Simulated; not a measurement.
# Gd2CrH6, r2SCAN +U: a self-consistent calculation at fixed positions

Program: an electronic-structure code (development build), plane waves with its own PAW datasets. The cell is a known structure type with other elements put in, at an estimated volume. It was generated, and needn't be a real material.

## Input

Lengths are in Å, energies in eV and positions fractional. Keys for the starting density, mixing and convergence are left out.

```yaml
crystal:
  lattice:
    - [5.2760877, 0.0, 0.0]
    - [-2.63804336, 4.56922889, 0.0]
    - [0.0, 0.0, 3.92900038]
  atoms:
    - { symbol: Gd, position: [0.3333, 0.6667, 0.2641] }
    - { symbol: Gd, position: [0.6667, 0.3333, 0.7359] }
    - { symbol: Cr, position: [0.0, 0.0, 0.0] }
    - { symbol: H, position: [0.8221, 0.1779, 0.243] }
    - { symbol: H, position: [0.8221, 0.6442, 0.243] }
    - { symbol: H, position: [0.3558, 0.1779, 0.243] }
    - { symbol: H, position: [0.1779, 0.8221, 0.757] }
    - { symbol: H, position: [0.6442, 0.8221, 0.757] }
    - { symbol: H, position: [0.1779, 0.3558, 0.757] }
kpoints:
  mp_grid: { grid: [4, 4, 5], shift: [0.0, 0.0, 0.0] }
magnetization:
  spin_polarized: true
scf:
  occupations: { method: cold, width: 0.044 }
hamiltonian:
  pseudopotentials: { kind: paw }
  xc: r2scan
  hubbard:
    projectors: all-electron-ortho-atomic
    sites:
      - { species: Cr, l: d, u: 2.42, j: 0.5 }
      - { species: Gd, l: f, u: 3.99, j: 0.51 }
basis:
  ecutwfc: 500
```

## Result

- Free energy: -22173.0984 eV per cell, -2463.6776 eV per atom (its zero depends on the PAW datasets)
- Energy extrapolated to zero smearing: -22173.0984 eV per cell
- Valence electrons: 56
- k-points at the start of the run: 27
- Spin: collinear
- Total spin moment of the cell: about 19.8 μB

Electrons near each atom are the smooth valence density's integral over a sphere (radii in Å: Gd 1.40, Cr 1.40, H 0.66). The spheres may overlap, only waves up to 11 Å⁻¹ are summed, and the values aren't ionic charges. The spin moments are the program's own, from other spheres that don't overlap.

| Atom | Electrons | Spin moment, μB |
|---|---|---|
| Gd 1 | 15.69 | 7.15 |
| Gd 2 | 15.69 | 7.15 |
| Cr 3 | 13.36 | 3.04 |
| H 4 | 0.67 | -0.03 |
| H 5 | 0.67 | -0.03 |
| H 6 | 0.67 | -0.03 |
| H 7 | 0.67 | -0.03 |
| H 8 | 0.67 | -0.03 |
| H 9 | 0.67 | -0.03 |

Long-wave Fourier components of the smooth valence density, as its integral over the cell times exp(-iG·r), in electrons:

| h k l | d, Å | Re | Im |
|---|---|---|---|
| 0 1 0 | 4.569 | -1.66 | 0.00 |
| 1 0 0 | 4.569 | -1.66 | 0.00 |
| 1 -1 0 | 4.569 | -1.67 | 0.00 |
| 0 0 1 | 3.929 | 8.85 | 0.00 |
| 0 1 1 | 2.979 | 26.6 | 0.00 |
| 0 1 -1 | 2.979 | -5.95 | 0.00 |
| 1 0 1 | 2.979 | -5.95 | 0.00 |
| 1 0 -1 | 2.979 | 26.6 | 0.00 |
| 1 -1 1 | 2.979 | 26.6 | 0.00 |
| 1 -1 -1 | 2.979 | -5.94 | 0.00 |
| 1 1 0 | 2.638 | 25.7 | 0.00 |
| 1 -2 0 | 2.638 | 25.7 | 0.00 |
| 2 -1 0 | 2.638 | 25.7 | 0.00 |
| 0 2 0 | 2.285 | -1.80 | 0.00 |

This state isn't known to be the ground state.
